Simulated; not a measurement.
# Cu4Mg8, a composed functional +U: a self-consistent calculation at fixed positions

Program: an electronic-structure code (development build), plane waves with its own PAW datasets. The cell matches entry 1525235 of the Crystallography Open Database, at 0.969 times its volume per atom.

## Input

Lengths are in Å, energies in eV and positions fractional. Keys for the starting density, mixing and convergence are left out.

```yaml
crystal:
  lattice:
    - [0.0, 2.61441781, 9.02973601]
    - [4.4876551, 0.0, 9.02973601]
    - [4.4876551, 2.61441781, 0.0]
  atoms:
    - { symbol: Cu, position: [0.128, 0.128, 0.872] }
    - { symbol: Cu, position: [0.872, 0.872, 0.128] }
    - { symbol: Cu, position: [0.122, 0.122, 0.378] }
    - { symbol: Cu, position: [0.378, 0.378, 0.122] }
    - { symbol: Mg, position: [0.411, 0.411, 0.589] }
    - { symbol: Mg, position: [0.589, 0.589, 0.411] }
    - { symbol: Mg, position: [0.839, 0.839, 0.661] }
    - { symbol: Mg, position: [0.661, 0.661, 0.839] }
    - { symbol: Mg, position: [0.839, 0.161, 0.161] }
    - { symbol: Mg, position: [0.161, 0.839, 0.839] }
    - { symbol: Mg, position: [0.411, 0.089, 0.089] }
    - { symbol: Mg, position: [0.089, 0.411, 0.411] }
kpoints:
  mp_grid: { grid: [4, 4, 4], shift: [0.0, 0.0, 0.0] }
magnetization:
  spin_polarized: false
scf:
  occupations: { method: tetrahedron }
hamiltonian:
  pseudopotentials: { kind: paw }
  xc:
    exchange: { pbe: { weight: 1.0, kappa: 0.819, mu: 0.2042 } }
    correlation: { lda: 1.0 }
  hubbard:
    projectors: all-electron-ortho-atomic
    sites: [{ species: Cu, l: d, u_eff: 6.45 }]
basis:
  ecutwfc: 420
```

## Result

- Free energy: -42076.3785 eV per cell, -3506.3649 eV per atom (its zero depends on the PAW datasets)
- Valence electrons: 156
- k-points at the start of the run: 18
- Spin: not polarised

Electrons near each atom are the smooth valence density's integral over a sphere (radii in Å: Cu 1.40, Mg 1.40). The spheres may overlap, only waves up to 11 Å⁻¹ are summed, and the values aren't ionic charges.

| Atom | Electrons |
|---|---|
| Cu 1 | 18.67 |
| Cu 2 | 18.67 |
| Cu 3 | 18.67 |
| Cu 4 | 18.67 |
| Mg 5 | 8.99 |
| Mg 6 | 8.99 |
| Mg 7 | 8.99 |
| Mg 8 | 8.99 |
| Mg 9 | 8.97 |
| Mg 10 | 8.97 |
| Mg 11 | 8.97 |
| Mg 12 | 8.97 |

Eigenvalues of the Hubbard occupation matrices (for one spin):

- Cu 1 3d: 0.99 0.99 0.99 0.99 0.99
- Cu 2 3d: 0.99 0.99 0.99 0.99 0.99
- Cu 3 3d: 0.99 0.99 0.99 0.99 0.99
- Cu 4 3d: 0.99 0.99 0.99 0.99 0.99

Long-wave Fourier components of the smooth valence density, as its integral over the cell times exp(-iG·r), in electrons:

| h k l | d, Å | Re | Im |
|---|---|---|---|
| 2 2 0 | 4.515 | -54.5 | 0.00 |
| 0 0 1 | 4.383 | 18.0 | -18.0 |
| 0 1 0 | 4.383 | 18.0 | -18.0 |
| 1 0 0 | 4.383 | 18.0 | -18.0 |
| 1 1 1 | 4.383 | 18.0 | 18.0 |
| 1 0 -1 | 4.019 | -2.47 | 0.00 |
| 1 2 1 | 4.019 | -2.47 | 0.00 |
| 1 1 -1 | 3.614 | -13.7 | 13.7 |
| 1 2 0 | 3.614 | -13.7 | -13.7 |
| 2 1 0 | 3.614 | -13.7 | -13.7 |
| 2 2 1 | 3.614 | -13.7 | 13.7 |
| 3 3 1 | 2.821 | 2.25 | 2.25 |
| 2 2 -1 | 2.821 | 2.25 | 2.25 |
| 2 3 0 | 2.821 | 2.25 | -2.25 |

This state isn't known to be the ground state.
